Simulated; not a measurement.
# Sb4V2, HSE06: a self-consistent calculation at fixed positions

Program: an electronic-structure code (development build), plane waves with its own PAW datasets. The cell is strained, with displaced atoms. It was generated, and needn't be a real material.

## Input

Lengths are in Å, energies in eV and positions fractional. Keys for the starting density, mixing and convergence are left out.

```yaml
crystal:
  lattice:
    - [-3.362146, 3.095877, 2.817276]
    - [3.447158, -3.164048, 2.995386]
    - [3.331856, 3.133758, -2.896541]
  atoms:
    - { symbol: Sb, position: [0.64268, 0.119389, 0.755977] }
    - { symbol: Sb, position: [0.144936, 0.318459, 0.483337] }
    - { symbol: Sb, position: [0.344337, 0.872486, 0.194301] }
    - { symbol: Sb, position: [0.839057, 0.632551, 0.475833] }
    - { symbol: V, position: [0.245471, 0.25374, 0.026718] }
    - { symbol: V, position: [0.746274, 0.755104, 0.978085] }
kpoints:
  mp_grid: { grid: [3, 2, 2], shift: [0, 0, 0] }
magnetization:
  spin_polarized: false
scf:
  occupations: { method: fermi_dirac }
hamiltonian:
  pseudopotentials: { kind: paw }
  xc: hse06
basis:
  ecutwfc: 420
```

## Result

The hybrid ran on the mesh above. Its free energy and density were then corrected to a 4×4×4 mesh, by adding the change that a PBE run showed between the two meshes.

- Free energy: -31776.2985 eV per cell, -5296.0498 eV per atom (its zero depends on the PAW datasets)
- Valence electrons: 86
- k-points at the start of the run: 8
- Spin: not polarised

Electrons near each atom are the smooth valence density's integral over a sphere (radii in Å: Sb 1.40, V 1.40). The spheres may overlap, only waves up to 11 Å⁻¹ are summed, and the values aren't ionic charges.

| Atom | Electrons |
|---|---|
| Sb 1 | 13.26 |
| Sb 2 | 13.20 |
| Sb 3 | 13.29 |
| Sb 4 | 13.18 |
| V 5 | 12.18 |
| V 6 | 12.11 |

Long-wave Fourier components of the smooth valence density, as its integral over the cell times exp(-iG·r), in electrons:

| h k l | d, Å | Re | Im |
|---|---|---|---|
| 1 -1 0 | 4.606 | 6.57 | -0.09 |
| 0 0 1 | 4.566 | 2.22 | -2.61 |
| 0 1 0 | 4.475 | 3.97 | -1.51 |
| 1 0 -1 | 4.349 | 5.10 | -0.58 |
| 0 1 -1 | 4.301 | 2.98 | 1.85 |
| 1 0 0 | 4.198 | -0.34 | 0.11 |
| 1 -1 -1 | 3.388 | 10.7 | 2.91 |
| 1 -1 1 | 3.114 | 3.39 | -0.66 |
| 1 1 -1 | 2.905 | 18.3 | -0.46 |
| 1 -2 0 | 2.698 | -28.4 | 4.17 |
| 0 1 1 | 2.656 | 19.4 | 4.99 |
| 1 0 -2 | 2.627 | 27.0 | -5.30 |
| 2 -1 -1 | 2.617 | -24.9 | 4.19 |
| 1 -2 1 | 2.586 | 23.8 | -0.88 |

This state isn't known to be the ground state.
